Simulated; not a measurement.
# DyAu, PBE: a self-consistent calculation at fixed positions

Program: an electronic-structure code (development build), plane waves with its own PAW datasets. The cell is strained, with displaced atoms. It was generated, and needn't be a real material.

## Input

Lengths are in Å, energies in eV and positions fractional. Keys for the starting density, mixing and convergence are left out.

```yaml
crystal:
  lattice:
    - [3.588792, -0.01024, -0.004929]
    - [-0.01024, 3.563372, -0.004434]
    - [-0.004929, -0.004434, 3.561008]
  atoms:
    - { symbol: Dy, position: [0.60012, 0.50783, 0.460743] }
    - { symbol: Au, position: [0.005227, 0.986218, 0.952534] }
kpoints:
  mp_grid: { grid: [5, 5, 5], shift: [0.5, 0.5, 0.0] }
magnetization:
  spin_polarized: false
scf:
  occupations: { method: fermi_dirac }
  lower_state_search: "off"
hamiltonian:
  pseudopotentials: { kind: paw }
  xc: pbe
basis:
  ecutwfc: 420
```

## Result

- Free energy: -23752.6974 eV per cell, -11876.3487 eV per atom (its zero depends on the PAW datasets)
- Energy extrapolated to zero smearing: -23752.3133 eV per cell
- Valence electrons: 39
- k-points at the start of the run: 63
- Spin: not polarised

Electrons near each atom are the smooth valence density's integral over a sphere (radii in Å: Dy 1.40, Au 1.40). The spheres may overlap, only waves up to 11 Å⁻¹ are summed, and the values aren't ionic charges.

| Atom | Electrons |
|---|---|
| Dy 1 | 17.97 |
| Au 2 | 17.92 |

Long-wave Fourier components of the smooth valence density, as its integral over the cell times exp(-iG·r), in electrons:

| h k l | d, Å | Re | Im |
|---|---|---|---|
| 1 0 0 | 3.589 | 1.99 | 7.96 |
| 0 1 0 | 3.563 | -0.76 | 1.87 |
| 0 0 1 | 3.561 | -0.90 | 0.49 |
| 1 -1 0 | 2.536 | 19.1 | -7.26 |
| 1 0 -1 | 2.531 | 16.4 | -11.7 |
| 1 0 1 | 2.524 | 19.7 | -1.55 |
| 0 1 -1 | 2.522 | 20.1 | -5.28 |
| 1 1 0 | 2.521 | 18.4 | -6.40 |
| 0 1 1 | 2.516 | 19.9 | 5.83 |
| 1 -1 -1 | 2.066 | 0.55 | 3.71 |
| 1 -1 1 | 2.066 | -1.37 | 4.28 |
| 1 1 -1 | 2.061 | 1.64 | 5.48 |
| 1 1 1 | 2.054 | -1.39 | 6.29 |
| 2 0 0 | 1.794 | 8.03 | -7.46 |

This state isn't known to be the ground state.
